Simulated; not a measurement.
# Ga6TlCs3, a composed functional: a self-consistent calculation at fixed positions

Program: an electronic-structure code (development build), plane waves with its own PAW datasets. The cell is a known structure type with other elements put in, then strained and with its atoms displaced. It was generated, and needn't be a real material.

## Input

Lengths are in Å, energies in eV and positions fractional. Keys for the starting density, mixing and convergence are left out.

```yaml
crystal:
  lattice:
    - [0.032751, 7.117298, -0.074734]
    - [7.264304, 0.032751, 0.035984]
    - [3.622984, 3.628076, -5.069351]
  atoms:
    - { symbol: Ga, position: [0.995425, 0.299823, 0.996656] }
    - { symbol: Ga, position: [0.300494, 0.003434, 0.996941] }
    - { symbol: Ga, position: [0.006285, 0.709925, 0.997164] }
    - { symbol: Ga, position: [0.703061, 0.988647, 0.017262] }
    - { symbol: Tl, position: [0.010164, 0.005358, 0.999188] }
    - { symbol: Ga, position: [0.203393, 0.21076, 0.579246] }
    - { symbol: Ga, position: [0.780114, 0.801241, 0.421149] }
    - { symbol: Cs, position: [0.484389, 0.486097, 0.012256] }
    - { symbol: Cs, position: [0.760824, 0.260716, 0.487519] }
    - { symbol: Cs, position: [0.256617, 0.743182, 0.496725] }
kpoints:
  mp_grid: { grid: [3, 3, 4], shift: [0.5, 0.0, 0.5] }
magnetization:
  spin_polarized: false
scf:
  occupations: { method: fermi_dirac }
  lower_state_search: "off"
hamiltonian:
  pseudopotentials: { kind: paw }
  xc: { exchange: { rpw86: 0.86, rpbe: 0.14 }, correlation: pbe }
basis:
  ecutwfc: 420
```

## Result

- Free energy: -51513.0016 eV per cell, -5151.3002 eV per atom (its zero depends on the PAW datasets)
- Energy extrapolated to zero smearing: -51512.9062 eV per cell
- Valence electrons: 118
- k-points at the start of the run: 18
- Spin: not polarised

Electrons near each atom are the smooth valence density's integral over a sphere (radii in Å: Ga 1.40, Tl 1.40, Cs 1.40). The spheres may overlap, only waves up to 11 Å⁻¹ are summed, and the values aren't ionic charges.

| Atom | Electrons |
|---|---|
| Ga 1 | 12.49 |
| Ga 2 | 12.61 |
| Ga 3 | 12.44 |
| Ga 4 | 12.49 |
| Tl 5 | 13.14 |
| Ga 6 | 12.49 |
| Ga 7 | 12.45 |
| Cs 8 | 6.75 |
| Cs 9 | 6.80 |
| Cs 10 | 6.81 |

Long-wave Fourier components of the smooth valence density, as its integral over the cell times exp(-iG·r), in electrons:

| h k l | d, Å | Re | Im |
|---|---|---|---|
| 0 1 0 | 5.925 | 26.8 | -0.38 |
| 1 0 1 | 5.875 | 27.9 | 0.20 |
| 0 1 1 | 5.869 | 26.2 | -0.93 |
| 1 0 0 | 5.760 | 26.1 | -1.06 |
| 1 1 1 | 5.107 | 14.7 | 0.51 |
| 1 -1 0 | 5.060 | 13.8 | 2.32 |
| 0 0 1 | 5.049 | 29.1 | -1.49 |
| 0 2 1 | 3.632 | 43.5 | -0.64 |
| 1 -1 1 | 3.614 | -6.98 | -1.91 |
| 1 1 2 | 3.605 | -6.93 | -0.20 |
| 1 1 0 | 3.576 | -9.12 | -0.74 |
| 2 0 1 | 3.558 | 42.6 | 2.34 |
| 1 -1 -1 | 3.535 | -10.4 | -2.38 |
| 1 2 2 | 3.092 | -14.1 | -0.65 |

This state isn't known to be the ground state.
